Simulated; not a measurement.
# Ag4Ta2Se8K2, PBE: a self-consistent calculation at fixed positions

Program: an electronic-structure code (development build), plane waves with its own PAW datasets. The cell is strained, with displaced atoms. It was generated, and needn't be a real material.

## Input

Lengths are in Å, energies in eV and positions fractional. Keys for the starting density, mixing and convergence are left out.

```yaml
crystal:
  lattice:
    - [-7.752034, -0.031078, 0.014827]
    - [-0.010878, -0.000755, 5.699746]
    - [0.03237, 9.437651, 2.848621]
  atoms:
    - { symbol: Ag, position: [0.741011, 0.79775, 0.214826] }
    - { symbol: Ag, position: [0.257207, 0.006074, 0.786867] }
    - { symbol: Ta, position: [0.755605, 0.284556, 0.221367] }
    - { symbol: Ta, position: [0.265626, 0.50475, 0.770054] }
    - { symbol: Se, position: [0.759298, 0.430483, 0.429301] }
    - { symbol: Se, position: [0.25984, 0.862531, 0.561108] }
    - { symbol: K, position: [0.754132, 0.850722, 0.623929] }
    - { symbol: K, position: [0.258115, 0.480759, 0.366481] }
    - { symbol: Se, position: [0.74223, 0.669034, 0.987018] }
    - { symbol: Se, position: [0.240951, 0.656573, 0.995923] }
    - { symbol: Ag, position: [0.994291, 0.377274, 0.993967] }
    - { symbol: Ag, position: [0.501544, 0.400582, 0.980644] }
    - { symbol: Se, position: [0.01593, 0.037784, 0.217719] }
    - { symbol: Se, position: [0.976784, 0.296063, 0.773411] }
    - { symbol: Se, position: [0.502867, 0.036282, 0.219524] }
    - { symbol: Se, position: [0.503819, 0.257509, 0.787152] }
kpoints:
  mp_grid: { grid: [3, 4, 2], shift: [0.5, 0.0, 0.0] }
magnetization:
  spin_polarized: false
scf:
  occupations: { method: fermi_dirac }
  lower_state_search: "off"
hamiltonian:
  pseudopotentials: { kind: paw }
  xc: pbe
basis:
  ecutwfc: 420
```

## Result

- Free energy: -97062.3620 eV per cell, -6066.3976 eV per atom (its zero depends on the PAW datasets)
- Energy extrapolated to zero smearing: -97062.3618 eV per cell
- Valence electrons: 248
- k-points at the start of the run: 14
- Spin: not polarised

Electrons near each atom are the smooth valence density's integral over a sphere (radii in Å: Ag 1.40, Ta 1.40, Se 1.40, K 1.40). The spheres may overlap, only waves up to 11 Å⁻¹ are summed, and the values aren't ionic charges.

| Atom | Electrons |
|---|---|
| Ag 1 | 18.46 |
| Ag 2 | 18.37 |
| Ta 3 | 11.31 |
| Ta 4 | 11.43 |
| Se 5 | 15.13 |
| Se 6 | 15.10 |
| K 7 | 7.80 |
| K 8 | 7.80 |
| Se 9 | 15.17 |
| Se 10 | 15.22 |
| Ag 11 | 18.44 |
| Ag 12 | 18.52 |
| Se 13 | 15.17 |
| Se 14 | 15.17 |
| Se 15 | 15.28 |
| Se 16 | 15.50 |

Long-wave Fourier components of the smooth valence density, as its integral over the cell times exp(-iG·r), in electrons:

| h k l | d, Å | Re | Im |
|---|---|---|---|
| 0 0 1 | 9.438 | 50.8 | 3.42 |
| 1 0 0 | 7.752 | -2.84 | 2.15 |
| 1 0 -1 | 6.014 | -51.6 | 4.02 |
| 1 0 1 | 5.967 | 49.2 | -1.42 |
| 0 1 0 | 5.457 | -14.7 | -16.1 |
| 0 1 1 | 5.456 | -11.6 | -24.0 |
| 0 0 2 | 4.719 | -20.8 | 7.92 |
| 1 1 0 | 4.475 | 2.55 | -18.3 |
| 1 1 1 | 4.465 | -3.58 | 13.9 |
| 1 -1 -1 | 4.459 | 2.46 | 16.8 |
| 1 -1 0 | 4.450 | -8.06 | -12.2 |
| 0 1 -1 | 4.225 | -40.0 | 3.50 |
| 0 1 2 | 4.224 | -35.2 | -7.13 |
| 1 0 -2 | 4.045 | -7.49 | 3.65 |

This state isn't known to be the ground state.
